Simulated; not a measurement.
# Li2O4H6, a composed functional: a self-consistent calculation at fixed positions

Program: an electronic-structure code (development build), plane waves with its own PAW datasets. The cell is disordered. It was generated, and needn't be a real material.

## Input

Lengths are in Å, energies in eV and positions fractional. Keys for the starting density, mixing and convergence are left out.

```yaml
crystal:
  lattice:
    - [3.345306, 0.275694, 0.31979]
    - [0.688269, 5.289305, 0.225942]
    - [-1.25615, 0.451198, 5.553519]
  atoms:
    - { symbol: Li, position: [0.608496, 0.330815, 0.410247] }
    - { symbol: Li, position: [0.965724, 0.789597, 0.693962] }
    - { symbol: O, position: [0.336047, 0.709911, 0.109233] }
    - { symbol: O, position: [0.010638, 0.237263, 0.044356] }
    - { symbol: O, position: [0.169635, 0.321795, 0.726161] }
    - { symbol: O, position: [0.445002, 0.000136, 0.90993] }
    - { symbol: H, position: [0.050818, 0.701843, 0.334935] }
    - { symbol: H, position: [0.485254, 0.296487, 0.990007] }
    - { symbol: H, position: [0.555087, 0.029727, 0.19184] }
    - { symbol: H, position: [0.432305, 0.741833, 0.455255] }
    - { symbol: H, position: [0.995037, 0.960418, 0.218414] }
    - { symbol: H, position: [0.575946, 0.567128, 0.887314] }
kpoints:
  mp_grid: { grid: [6, 4, 3], shift: [0.5, 0.0, 0.5] }
magnetization:
  spin_polarized: false
scf:
  occupations: { method: methfessel_paxton, width: 0.1434 }
  lower_state_search: "off"
hamiltonian:
  pseudopotentials: { kind: paw }
  xc:
    exchange: { pbe: { weight: 1.0, kappa: 0.657, mu: 0.1919 } }
    correlation: pbesol
basis:
  ecutwfc: 420
```

## Result

- Free energy: -2750.4138 eV per cell, -229.2011 eV per atom (its zero depends on the PAW datasets)
- Energy extrapolated to zero smearing: -2750.4152 eV per cell
- Valence electrons: 36
- k-points at the start of the run: 36
- Spin: not polarised

Electrons near each atom are the smooth valence density's integral over a sphere (radii in Å: Li 1.40, O 0.95, H 0.66). The spheres may overlap, only waves up to 11 Å⁻¹ are summed, and the values aren't ionic charges.

| Atom | Electrons |
|---|---|
| Li 1 | 2.44 |
| Li 2 | 2.53 |
| O 3 | 5.34 |
| O 4 | 5.33 |
| O 5 | 5.34 |
| O 6 | 5.31 |
| H 7 | 0.48 |
| H 8 | 0.41 |
| H 9 | 0.46 |
| H 10 | 0.52 |
| H 11 | 0.48 |
| H 12 | 0.42 |

Long-wave Fourier components of the smooth valence density, as its integral over the cell times exp(-iG·r), in electrons:

| h k l | d, Å | Re | Im |
|---|---|---|---|
| 0 0 1 | 5.630 | 11.2 | 2.45 |
| 0 1 0 | 5.178 | 1.81 | -3.51 |
| 0 1 1 | 4.062 | 8.59 | -0.34 |
| 0 1 -1 | 3.602 | 0.47 | -1.61 |
| 1 0 0 | 3.261 | -0.44 | -8.18 |
| 1 1 0 | 3.093 | -1.53 | -4.29 |
| 1 0 -1 | 3.014 | -3.55 | -6.10 |
| 0 0 2 | 2.815 | 1.35 | -2.68 |
| 1 1 -1 | 2.787 | 0.46 | 2.85 |
| 1 0 1 | 2.662 | 0.92 | -2.11 |
| 1 1 1 | 2.641 | -2.15 | -15.3 |
| 0 1 2 | 2.608 | 3.76 | 1.67 |
| 0 2 0 | 2.589 | -8.22 | 2.46 |
| 1 -1 0 | 2.515 | -2.86 | 4.94 |

This state isn't known to be the ground state.
